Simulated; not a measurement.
# YGdCuO4, PBE: a self-consistent calculation at fixed positions

Program: an electronic-structure code (development build), plane waves with its own PAW datasets. The cell is a crystal's, with a point defect. It was generated, and needn't be a real material.

## Input

Lengths are in Å, energies in eV and positions fractional. Keys for the starting density, mixing and convergence are left out.

```yaml
crystal:
  lattice:
    - [0.002793, 3.830544, -0.033201]
    - [3.78836, 0.002793, -0.070012]
    - [2.001765, 1.967024, -5.868633]
  atoms:
    - { symbol: "Y", position: [0.338765, 0.340011, 0.309846] }
    - { symbol: Gd, position: [0.697196, 0.674141, 0.689349] }
    - { symbol: Cu, position: [0.989612, 0.00989, 0.990448] }
    - { symbol: O, position: [0.734242, 0.255139, 0.500356] }
    - { symbol: O, position: [0.23345, 0.762355, 0.490529] }
    - { symbol: O, position: [0.468216, 0.016164, 0.991583] }
    - { symbol: O, position: [0.962091, 0.521375, 0.006555] }
kpoints:
  mp_grid: { grid: [5, 5, 3], shift: [0.5, 0.0, 0.0] }
magnetization:
  spin_polarized: false
scf:
  occupations: { method: fermi_dirac }
  lower_state_search: "off"
hamiltonian:
  pseudopotentials: { kind: paw }
  xc: pbe
basis:
  ecutwfc: 420
```

## Result

- Free energy: -22076.0645 eV per cell, -3153.7235 eV per atom (its zero depends on the PAW datasets)
- Energy extrapolated to zero smearing: -22075.6803 eV per cell
- Valence electrons: 72
- k-points at the start of the run: 38
- Spin: not polarised

Electrons near each atom are the smooth valence density's integral over a sphere (radii in Å: Y 1.40, Gd 1.40, Cu 1.40, O 0.95). The spheres may overlap, only waves up to 11 Å⁻¹ are summed, and the values aren't ionic charges.

| Atom | Electrons |
|---|---|
| Y 1 | 9.15 |
| Gd 2 | 16.18 |
| Cu 3 | 19.49 |
| O 4 | 5.78 |
| O 5 | 5.82 |
| O 6 | 5.68 |
| O 7 | 5.70 |

Long-wave Fourier components of the smooth valence density, as its integral over the cell times exp(-iG·r), in electrons:

| h k l | d, Å | Re | Im |
|---|---|---|---|
| 0 0 1 | 5.813 | 8.55 | 6.80 |
| 1 0 1 | 3.657 | 2.12 | -1.17 |
| 0 1 1 | 3.640 | 3.99 | -3.41 |
| 1 0 0 | 3.619 | 8.15 | 7.26 |
| 0 1 0 | 3.562 | 6.80 | 4.52 |
| 0 0 2 | 2.907 | 20.7 | -1.24 |
| 0 1 2 | 2.760 | 27.6 | -0.24 |
| 1 0 2 | 2.748 | 27.6 | -1.19 |
| 1 0 -1 | 2.701 | 28.0 | -0.67 |
| 1 1 1 | 2.694 | 10.5 | -3.89 |
| 1 -1 0 | 2.691 | 11.5 | -3.69 |
| 0 1 -1 | 2.660 | 26.9 | -1.84 |
| 1 1 2 | 2.481 | 12.0 | 6.35 |
| 1 -1 -1 | 2.455 | 7.69 | -4.29 |

This state isn't known to be the ground state.
